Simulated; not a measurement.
# K2ScF6Na, r2SCAN: a self-consistent calculation at fixed positions

Program: an electronic-structure code (development build), plane waves with its own PAW datasets. The cell is a known structure type with other elements put in, at an estimated volume, with no exact symmetry. It was generated, and needn't be a real material.

## Input

Lengths are in Å, energies in eV and positions fractional. Keys for the starting density, mixing and convergence are left out.

```yaml
crystal:
  lattice:
    - [-0.00075646, 4.30199708, 4.30631814]
    - [4.2965722, -0.00293674, 4.30849842]
    - [4.29433926, 4.30194543, -0.00070381]
  atoms:
    - { symbol: K, position: [0.255341, 0.251994, 0.259028] }
    - { symbol: K, position: [0.761656, 0.74034, 0.761589] }
    - { symbol: Sc, position: [0.997496, 0.006676, 0.996247] }
    - { symbol: F, position: [0.749214, 0.232202, 0.236687] }
    - { symbol: F, position: [0.225544, 0.766342, 0.252331] }
    - { symbol: F, position: [0.234398, 0.777847, 0.761298] }
    - { symbol: F, position: [0.775955, 0.236898, 0.754975] }
    - { symbol: F, position: [0.246017, 0.235886, 0.755952] }
    - { symbol: F, position: [0.756466, 0.759547, 0.234862] }
    - { symbol: Na, position: [0.505961, 0.483492, 0.50833] }
kpoints:
  mp_grid: { grid: [4, 4, 4], shift: [0.5, 0.5, 0.5] }
magnetization:
  spin_polarized: false
scf:
  occupations: { method: cold, width: 0.1805 }
  lower_state_search: "off"
hamiltonian:
  pseudopotentials: { kind: paw }
  xc: r2scan
basis:
  ecutwfc: 500
```

## Result

- Free energy: -11590.9093 eV per cell, -1159.0909 eV per atom (its zero depends on the PAW datasets)
- Energy extrapolated to zero smearing: -11590.9093 eV per cell
- Valence electrons: 80
- k-points at the start of the run: 32
- Spin: not polarised

Electrons near each atom are the smooth valence density's integral over a sphere (radii in Å: K 1.40, Sc 1.40, F 0.96, Na 1.40). The spheres may overlap, only waves up to 11 Å⁻¹ are summed, and the values aren't ionic charges.

| Atom | Electrons |
|---|---|
| K 1 | 7.79 |
| K 2 | 7.79 |
| Sc 3 | 10.07 |
| F 4 | 6.75 |
| F 5 | 6.73 |
| F 6 | 6.75 |
| F 7 | 6.75 |
| F 8 | 6.74 |
| F 9 | 6.73 |
| Na 10 | 8.47 |

Long-wave Fourier components of the smooth valence density, as its integral over the cell times exp(-iG·r), in electrons:

| h k l | d, Å | Re | Im |
|---|---|---|---|
| 0 1 0 | 4.971 | 4.20 | -1.18 |
| 1 0 0 | 4.967 | 3.98 | 0.41 |
| 0 0 1 | 4.967 | 2.69 | 0.59 |
| 1 1 1 | 4.966 | 4.50 | -0.10 |
| 1 1 0 | 4.308 | 15.1 | 0.65 |
| 1 0 1 | 4.303 | 15.4 | 2.53 |
| 0 1 1 | 4.296 | 15.4 | 1.22 |
| 0 1 -1 | 3.046 | 12.0 | 1.13 |
| 2 1 1 | 3.043 | 12.1 | -0.56 |
| 1 2 1 | 3.042 | 12.6 | -1.25 |
| 1 -1 0 | 3.041 | 12.5 | -2.60 |
| 1 0 -1 | 3.041 | 12.0 | 0.28 |
| 1 1 2 | 3.039 | 12.3 | -0.69 |
| 1 2 0 | 2.598 | 0.64 | -1.53 |

This state isn't known to be the ground state.
